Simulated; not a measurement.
# Zn2F4, B3LYP: a self-consistent calculation at fixed positions

Program: an electronic-structure code (development build), plane waves with its own PAW datasets. The cell is strained, with displaced atoms. It was generated, and needn't be a real material.

## Input

Lengths are in Å, energies in eV and positions fractional. Keys for the starting density, mixing and convergence are left out.

```yaml
crystal:
  lattice:
    - [4.740498, 0.103923, 0.007023]
    - [0.103923, 4.732333, 0.092001]
    - [0.004678, 0.06129, 3.167599]
  atoms:
    - { symbol: Zn, position: [0.994352, 0.004893, 0.9943] }
    - { symbol: Zn, position: [0.498552, 0.495149, 0.50815] }
    - { symbol: F, position: [0.305314, 0.296488, 0.011593] }
    - { symbol: F, position: [0.190398, 0.800309, 0.498342] }
    - { symbol: F, position: [0.702384, 0.689874, 0.005065] }
    - { symbol: F, position: [0.807258, 0.192661, 0.496726] }
kpoints:
  mp_grid: { grid: [2, 2, 4], shift: [0, 0, 0] }
magnetization:
  spin_polarized: false
scf:
  occupations: { method: fermi_dirac, width: 0.0379 }
hamiltonian:
  pseudopotentials: { kind: paw }
  xc: b3lyp
basis:
  ecutwfc: 420
```

## Result

The hybrid ran on the mesh above. Its free energy and density were then corrected to a 4×4×6 mesh, by adding the change that a BLYP run showed between the two meshes.

- Free energy: -9901.2372 eV per cell, -1650.2062 eV per atom (its zero depends on the PAW datasets)
- Valence electrons: 52
- k-points at the start of the run: 12
- Spin: not polarised

Electrons near each atom are the smooth valence density's integral over a sphere (radii in Å: Zn 1.40, F 0.96). The spheres may overlap, only waves up to 11 Å⁻¹ are summed, and the values aren't ionic charges.

| Atom | Electrons |
|---|---|
| Zn 1 | 11.48 |
| Zn 2 | 11.42 |
| F 3 | 6.76 |
| F 4 | 6.78 |
| F 5 | 6.76 |
| F 6 | 6.79 |

Long-wave Fourier components of the smooth valence density, as its integral over the cell times exp(-iG·r), in electrons:

| h k l | d, Å | Re | Im |
|---|---|---|---|
| 1 0 0 | 4.737 | 0.52 | 0.39 |
| 0 1 0 | 4.726 | 0.03 | -0.68 |
| 1 1 0 | 3.421 | 20.1 | 0.56 |
| 1 -1 0 | 3.275 | 20.1 | -0.26 |
| 0 0 1 | 3.166 | 0.00 | -0.02 |
| 0 1 1 | 2.679 | 8.74 | -0.22 |
| 1 0 1 | 2.634 | 8.59 | 0.41 |
| 1 0 -1 | 2.630 | 8.89 | 0.41 |
| 0 1 -1 | 2.584 | 9.06 | -0.20 |
| 2 0 0 | 2.369 | 0.25 | 0.92 |
| 0 2 0 | 2.363 | 0.05 | -0.96 |
| 1 1 1 | 2.358 | -16.7 | 0.21 |
| 1 -1 -1 | 2.306 | 16.2 | -0.34 |
| 1 1 -1 | 2.291 | -16.5 | -1.53 |

This state isn't known to be the ground state.
